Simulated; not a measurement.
# BaS, a composed functional: a self-consistent calculation at fixed positions

Program: an electronic-structure code (development build), plane waves with its own PAW datasets. The cell is a known structure type with other elements put in, at an estimated volume. It was generated, and needn't be a real material.

## Input

Lengths are in Å, energies in eV and positions fractional. Keys for the starting density, mixing and convergence are left out.

```yaml
crystal:
  lattice:
    - [0.0, 2.977408, 2.977408]
    - [2.977408, 0.0, 2.977408]
    - [2.977408, 2.977408, 0.0]
  atoms:
    - { symbol: Ba, position: [0.0, 0.0, 0.0] }
    - { symbol: S, position: [0.5, 0.5, 0.5] }
kpoints:
  mp_grid: { grid: [5, 5, 5], shift: [0.0, 0.0, 0.0] }
magnetization:
  spin_polarized: false
scf:
  occupations: { method: fermi_dirac, width: 0.0181 }
  lower_state_search: "off"
hamiltonian:
  pseudopotentials: { kind: paw }
  xc: { exchange: rpbe, correlation: lyp }
basis:
  ecutwfc: 420
```

## Result

- Free energy: -6864.3173 eV per cell, -3432.1587 eV per atom (its zero depends on the PAW datasets)
- Energy extrapolated to zero smearing: -6864.3173 eV per cell
- Valence electrons: 16
- k-points at the start of the run: 10
- Spin: not polarised

Electrons near each atom are the smooth valence density's integral over a sphere (radii in Å: Ba 1.40, S 1.32). The spheres may overlap, only waves up to 11 Å⁻¹ are summed, and the values aren't ionic charges.

| Atom | Electrons |
|---|---|
| Ba 1 | 7.50 |
| S 2 | 5.53 |

Long-wave Fourier components of the smooth valence density, as its integral over the cell times exp(-iG·r), in electrons:

| h k l | d, Å | Re | Im |
|---|---|---|---|
| 0 0 1 | 3.438 | 0.94 | 0.00 |
| 0 1 0 | 3.438 | 0.94 | 0.00 |
| 1 0 0 | 3.438 | 0.94 | 0.00 |
| 1 1 1 | 3.438 | 0.94 | 0.00 |
| 0 1 1 | 2.977 | 6.22 | 0.00 |
| 1 0 1 | 2.977 | 6.22 | 0.00 |
| 1 1 0 | 2.977 | 6.22 | 0.00 |
| 0 1 -1 | 2.105 | 2.24 | 0.00 |
| 1 0 -1 | 2.105 | 2.24 | 0.00 |
| 1 1 2 | 2.105 | 2.24 | 0.00 |
| 1 2 1 | 2.105 | 2.24 | 0.00 |
| 1 -1 0 | 2.105 | 2.24 | 0.00 |
| 2 1 1 | 2.105 | 2.24 | 0.00 |
| 1 1 -1 | 1.795 | 0.07 | 0.00 |

This state isn't known to be the ground state.
